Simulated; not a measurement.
# SLa, PBE: a self-consistent calculation at fixed positions

Program: an electronic-structure code (development build), plane waves with its own PAW datasets. The cell is a crystal's, with a point defect. It was generated, and needn't be a real material.

## Input

Lengths are in Å, energies in eV and positions fractional. Keys for the starting density, mixing and convergence are left out.

```yaml
crystal:
  lattice:
    - [0.099812, 2.929788, 2.864961]
    - [2.886432, 0.037678, 2.927095]
    - [2.859901, 2.965392, 0.064209]
  atoms:
    - { symbol: S, position: [0.083928, 0.987167, 0.944049] }
    - { symbol: La, position: [0.629038, 0.493701, 0.460544] }
kpoints:
  mp_grid: { grid: [6, 5, 6], shift: [0.0, 0.0, 0.5] }
magnetization:
  spin_polarized: false
scf:
  occupations: { method: fermi_dirac }
  lower_state_search: "off"
hamiltonian:
  pseudopotentials: { kind: paw }
  xc: pbe
basis:
  ecutwfc: 420
```

## Result

- Free energy: -7156.1994 eV per cell, -3578.0997 eV per atom (its zero depends on the PAW datasets)
- Energy extrapolated to zero smearing: -7156.1813 eV per cell
- Valence electrons: 17
- k-points at the start of the run: 90
- Spin: not polarised

Electrons near each atom are the smooth valence density's integral over a sphere (radii in Å: S 1.32, La 1.40). The spheres may overlap, only waves up to 11 Å⁻¹ are summed, and the values aren't ionic charges.

| Atom | Electrons |
|---|---|
| S 1 | 5.53 |
| La 2 | 8.34 |

Long-wave Fourier components of the smooth valence density, as its integral over the cell times exp(-iG·r), in electrons:

| h k l | d, Å | Re | Im |
|---|---|---|---|
| 1 1 1 | 3.394 | -1.01 | 2.15 |
| 0 1 0 | 3.335 | -1.61 | 0.07 |
| 0 0 1 | 3.291 | -1.62 | -0.07 |
| 1 0 0 | 3.237 | -0.52 | 1.79 |
| 1 0 1 | 2.928 | 5.81 | -2.51 |
| 1 1 0 | 2.862 | 4.87 | -3.63 |
| 0 1 1 | 2.821 | 5.59 | 2.02 |
| 1 1 2 | 2.058 | 2.41 | -0.17 |
| 1 2 1 | 2.055 | 2.30 | -0.72 |
| 0 1 -1 | 2.047 | 2.37 | -0.56 |
| 2 1 1 | 2.046 | 1.12 | -2.01 |
| 1 -1 0 | 2.006 | 1.61 | -1.54 |
| 1 0 -1 | 1.966 | 1.11 | -1.71 |
| 2 1 2 | 1.776 | -0.04 | 0.64 |

This state isn't known to be the ground state.
